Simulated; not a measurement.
# Cr4Te4, r2SCAN: a self-consistent calculation at fixed positions

Program: an electronic-structure code (development build), plane waves with its own PAW datasets. The cell matches entry 1525992 of the Crystallography Open Database, at 1.028 times its volume per atom.

## Input

Lengths are in Å, energies in eV and positions fractional. Keys for the starting density, mixing and convergence are left out.

```yaml
crystal:
  lattice:
    - [6.32787766, 0.0, 0.0]
    - [0.0, 5.88381607, 0.0]
    - [0.0, 0.0, 3.74424659]
  atoms:
    - { symbol: Cr, position: [0.189, 0.002, 0.25] }
    - { symbol: Cr, position: [0.811, 0.998, 0.75] }
    - { symbol: Cr, position: [0.689, 0.498, 0.75] }
    - { symbol: Cr, position: [0.311, 0.502, 0.25] }
    - { symbol: Te, position: [0.572, 0.231, 0.25] }
    - { symbol: Te, position: [0.428, 0.769, 0.75] }
    - { symbol: Te, position: [0.072, 0.269, 0.75] }
    - { symbol: Te, position: [0.928, 0.731, 0.25] }
kpoints:
  mp_grid: { grid: [3, 3, 5], shift: [0.0, 0.0, 0.5] }
magnetization:
  spin_polarized: false
scf:
  occupations: { method: methfessel_paxton, width: 0.0149 }
  lower_state_search: "off"
hamiltonian:
  pseudopotentials: { kind: paw }
  xc: r2scan
basis:
  ecutwfc: 500
```

## Result

- Free energy: -41504.8155 eV per cell, -5188.1019 eV per atom (its zero depends on the PAW datasets)
- Energy extrapolated to zero smearing: -41504.8153 eV per cell
- Valence electrons: 120
- k-points at the start of the run: 12
- Spin: not polarised

Electrons near each atom are the smooth valence density's integral over a sphere (radii in Å: Cr 1.40, Te 1.40). The spheres may overlap, only waves up to 11 Å⁻¹ are summed, and the values aren't ionic charges.

| Atom | Electrons |
|---|---|
| Cr 1 | 13.80 |
| Cr 2 | 13.80 |
| Cr 3 | 13.80 |
| Cr 4 | 13.80 |
| Te 5 | 14.50 |
| Te 6 | 14.50 |
| Te 7 | 14.50 |
| Te 8 | 14.50 |

Long-wave Fourier components of the smooth valence density, as the integral over the cell of the density times exp(-iG·r), in electrons:

| h k l | d, Å | Re | Im |
|---|---|---|---|
| 1 1 0 | 4.309 | 12.0 | 0.00 |
| 1 -1 0 | 4.309 | 12.0 | 0.00 |
| 1 0 1 | 3.222 | -19.3 | 0.00 |
| 1 0 -1 | 3.222 | 19.3 | 0.00 |
| 2 0 0 | 3.164 | -3.75 | 0.00 |
| 0 2 0 | 2.942 | 1.40 | 0.00 |
| 1 1 1 | 2.826 | 31.6 | 0.00 |
| 1 1 -1 | 2.826 | -31.6 | 0.00 |
| 1 -1 1 | 2.826 | -31.6 | 0.00 |
| 1 -1 -1 | 2.826 | 31.6 | 0.00 |
| 2 1 0 | 2.787 | -27.6 | 0.00 |
| 2 -1 0 | 2.787 | 27.6 | 0.00 |
| 1 2 0 | 2.668 | 2.67 | 0.00 |
| 1 -2 0 | 2.668 | -2.67 | 0.00 |

This state isn't known to be the ground state. Spin polarisation was switched off, and a magnetic state may lie much lower.
